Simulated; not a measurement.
# B2Pt6Na2, HSE06: a self-consistent calculation at fixed positions

Program: an electronic-structure code (development build), plane waves with its own PAW datasets. The cell is strained, with displaced atoms. It was generated, and needn't be a real material.

## Input

Lengths are in Å, energies in eV and positions fractional. Keys for the starting density, mixing and convergence are left out.

```yaml
crystal:
  lattice:
    - [2.847559, 4.864381, -0.056302]
    - [-2.861965, 4.872699, -0.102438]
    - [0.045778, -0.090938, 5.568279]
  atoms:
    - { symbol: B, position: [0.323891, 0.324035, 0.514143] }
    - { symbol: B, position: [0.685206, 0.643673, 0.518875] }
    - { symbol: Pt, position: [0.512365, 0.476945, 0.23828] }
    - { symbol: Pt, position: [0.48525, 0.000495, 0.255164] }
    - { symbol: Pt, position: [0.992403, 0.499829, 0.255353] }
    - { symbol: Pt, position: [0.008538, 0.489328, 0.757989] }
    - { symbol: Pt, position: [0.492906, 0.982919, 0.774405] }
    - { symbol: Pt, position: [0.480583, 0.527572, 0.75346] }
    - { symbol: Na, position: [0.976283, 0.010543, 0.008221] }
    - { symbol: Na, position: [0.969412, 0.998786, 0.49598] }
kpoints:
  mp_grid: { grid: [2, 2, 2], shift: [0, 0, 0] }
magnetization:
  spin_polarized: false
scf:
  occupations: { method: fermi_dirac, width: 0.0917 }
hamiltonian:
  pseudopotentials: { kind: paw }
  xc: hse06
basis:
  ecutwfc: 420
```

## Result

The hybrid ran on the mesh above. Its free energy and density were then corrected to a 4×4×3 mesh, by adding the change that a PBE run showed between the two meshes.

- Free energy: -78440.8100 eV per cell, -7844.0810 eV per atom (its zero depends on the PAW datasets)
- Valence electrons: 132
- k-points at the start of the run: 8
- Spin: not polarised

Electrons near each atom are the smooth valence density's integral over a sphere (radii in Å: B 1.15, Pt 1.40, Na 1.40). The spheres may overlap, only waves up to 11 Å⁻¹ are summed, and the values aren't ionic charges.

| Atom | Electrons |
|---|---|
| B 1 | 3.20 |
| B 2 | 3.28 |
| Pt 3 | 17.05 |
| Pt 4 | 17.10 |
| Pt 5 | 17.14 |
| Pt 6 | 17.22 |
| Pt 7 | 17.12 |
| Pt 8 | 17.20 |
| Na 9 | 8.39 |
| Na 10 | 8.36 |

Long-wave Fourier components of the smooth valence density, as its integral over the cell times exp(-iG·r), in electrons:

| h k l | d, Å | Re | Im |
|---|---|---|---|
| 0 0 1 | 5.566 | -1.07 | -0.29 |
| 0 1 0 | 4.930 | -16.0 | 0.24 |
| 1 0 0 | 4.919 | -15.8 | -0.05 |
| 1 1 0 | 4.867 | -16.1 | -2.20 |
| 0 1 -1 | 3.748 | 6.72 | 0.63 |
| 1 1 -1 | 3.724 | -0.47 | -0.42 |
| 1 0 -1 | 3.690 | -4.28 | 0.18 |
| 1 0 1 | 3.681 | 2.24 | -0.98 |
| 0 1 1 | 3.636 | -2.67 | -1.15 |
| 1 1 1 | 3.606 | 3.39 | -1.36 |
| 1 -1 0 | 2.854 | -6.34 | 3.39 |
| 1 2 0 | 2.824 | -4.78 | -0.18 |
| 2 1 0 | 2.818 | -6.34 | 6.70 |
| 0 0 2 | 2.783 | -44.5 | 3.48 |

This state isn't known to be the ground state.
